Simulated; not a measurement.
# PdAl2, HSE06: a self-consistent calculation at fixed positions

Program: an electronic-structure code (development build), plane waves with its own PAW datasets. The cell is a known structure type with other elements put in, then strained and with its atoms displaced. It was generated, and needn't be a real material.

## Input

Lengths are in Å, energies in eV and positions fractional. Keys for the starting density, mixing and convergence are left out.

```yaml
crystal:
  lattice:
    - [-0.028489, 2.93464, 3.014059]
    - [2.909638, 0.018724, 2.966846]
    - [2.904392, 2.882182, 0.023969]
  atoms:
    - { symbol: Pd, position: [0.041359, 0.984334, 0.97363], spin: 1.0 }
    - { symbol: Al, position: [0.246925, 0.229423, 0.235989], spin: 0.0 }
    - { symbol: Al, position: [0.738923, 0.746083, 0.749363], spin: 0.0 }
kpoints:
  mp_grid: { grid: [3, 3, 3], shift: [0, 0, 0] }
magnetization:
  spin_polarized: true
scf:
  occupations: { method: fermi_dirac }
hamiltonian:
  pseudopotentials: { kind: paw }
  xc: hse06
basis:
  ecutwfc: 420
```

## Result

The hybrid ran on the mesh above. Its free energy and density were then corrected to a 5×5×5 mesh, by adding the change that a PBE run showed between the two meshes.

- Free energy: -8052.9805 eV per cell, -2684.3268 eV per atom (its zero depends on the PAW datasets)
- Valence electrons: 24
- k-points at the start of the run: 14
- Spin: collinear, with every site's spin moment under 0.01 μB

Electrons near each atom are the smooth valence density's integral over a sphere (radii in Å: Pd 1.40, Al 1.40). The spheres may overlap, only waves up to 11 Å⁻¹ are summed, and the values aren't ionic charges.

| Atom | Electrons |
|---|---|
| Pd 1 | 17.77 |
| Al 2 | 2.27 |
| Al 3 | 2.25 |

Long-wave Fourier components of the smooth valence density, as its integral over the cell times exp(-iG·r), in electrons:

| h k l | d, Å | Re | Im |
|---|---|---|---|
| 1 0 0 | 3.435 | 12.4 | -3.35 |
| 1 1 1 | 3.391 | 12.6 | 0.01 |
| 0 1 0 | 3.363 | 12.7 | 1.25 |
| 0 0 1 | 3.354 | 12.5 | 2.11 |
| 1 1 0 | 2.978 | 10.5 | -2.02 |
| 0 1 1 | 2.921 | 10.2 | 2.90 |
| 1 0 1 | 2.898 | 10.5 | -1.16 |
| 2 1 1 | 2.103 | 7.40 | -2.02 |
| 1 0 -1 | 2.093 | 6.93 | -3.22 |
| 1 2 1 | 2.077 | 7.49 | 0.74 |
| 1 -1 0 | 2.069 | 6.99 | -2.68 |
| 0 1 -1 | 2.052 | 7.39 | -0.51 |
| 1 1 2 | 2.046 | 7.23 | 1.23 |
| 2 1 0 | 1.806 | 5.60 | -2.53 |

This state isn't known to be the ground state.
